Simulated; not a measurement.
# Sr2SbMnO6, revPBE +U: a self-consistent calculation at fixed positions

Program: an electronic-structure code (development build), plane waves with its own PAW datasets. The cell matches entry 2101591 of the Crystallography Open Database, at 1.023 times its volume per atom.

## Input

Lengths are in Å, energies in eV and positions fractional. Keys for the starting density, mixing and convergence are left out.

```yaml
crystal:
  lattice:
    - [-2.78419938, 2.78419938, 4.05033999]
    - [2.78419938, -2.78419938, 4.05033999]
    - [2.78419938, 2.78419938, -4.05033999]
  atoms:
    - { symbol: Sr, position: [0.258, 0.758, 0.5] }
    - { symbol: Sr, position: [0.758, 0.258, 0.5] }
    - { symbol: Sb, position: [0.001, 0.001, 0.0] }
    - { symbol: Mn, position: [0.496, 0.496, 0.0] }
    - { symbol: O, position: [0.767, 0.767, 0.0] }
    - { symbol: O, position: [0.232, 0.232, 0.0] }
    - { symbol: O, position: [0.263, 0.263, 0.482] }
    - { symbol: O, position: [0.263, 0.781, 0.0] }
    - { symbol: O, position: [0.781, 0.781, 0.518] }
    - { symbol: O, position: [0.781, 0.263, 0.0] }
kpoints:
  mp_grid: { grid: [4, 4, 5], shift: [0.5, 0.5, 0.5] }
magnetization:
  spin_polarized: true
scf:
  occupations: { method: fermi_dirac }
hamiltonian:
  pseudopotentials: { kind: paw }
  xc: revpbe
  hubbard:
    projectors: all-electron-ortho-atomic
    sites:
      - { species: Mn, l: d, u_eff: 5.6 }
      - { species: O, l: p, u_eff: 6.72 }
basis:
  ecutwfc: 420
```

## Result

- Free energy: -20894.3356 eV per cell, -2089.4336 eV per atom (its zero depends on the PAW datasets)
- Energy extrapolated to zero smearing: -20894.3293 eV per cell
- Valence electrons: 86
- k-points at the start of the run: 26
- Spin: collinear
- Total spin moment of the cell: about 4.0 μB

Electrons near each atom are the smooth valence density's integral over a sphere (radii in Å: Sr 1.40, Sb 1.40, Mn 1.40, O 0.95). The spheres may overlap, only waves up to 11 Å⁻¹ are summed, and the values aren't ionic charges. The spin moments are the program's own, from other spheres that don't overlap.

| Atom | Electrons | Spin moment, μB |
|---|---|---|
| Sr 1 | 7.99 | 0.00 |
| Sr 2 | 7.99 | 0.00 |
| Sb 3 | 14.67 | 0.00 |
| Mn 4 | 14.28 | 3.76 |
| O 5 | 5.86 | -0.01 |
| O 6 | 5.89 | -0.03 |
| O 7 | 5.87 | -0.07 |
| O 8 | 5.87 | -0.07 |
| O 9 | 5.87 | -0.07 |
| O 10 | 5.87 | -0.07 |

Long-wave Fourier components of the smooth valence density, as the integral over the cell of the density times exp(-iG·r), in electrons:

| h k l | d, Å | Re | Im |
|---|---|---|---|
| 0 1 0 | 4.589 | 1.43 | -0.55 |
| 0 1 -1 | 4.589 | 1.43 | -0.55 |
| 1 0 0 | 4.589 | 1.43 | -0.55 |
| 1 0 -1 | 4.589 | 1.43 | -0.55 |
| 1 1 -1 | 4.050 | 19.9 | -4.22 |
| 0 0 1 | 3.938 | 20.4 | 0.00 |
| 1 -1 0 | 3.938 | 20.4 | 0.00 |
| 0 2 -1 | 2.823 | 17.9 | -0.51 |
| 1 1 0 | 2.823 | 17.9 | -0.51 |
| 1 1 -2 | 2.823 | 17.9 | -0.51 |
| 2 0 -1 | 2.823 | 17.9 | -0.51 |
| 1 -1 1 | 2.784 | 17.7 | 0.00 |
| 1 -1 -1 | 2.784 | 17.7 | 0.00 |
| 1 2 -2 | 2.430 | -3.24 | -1.16 |

This state isn't known to be the ground state.
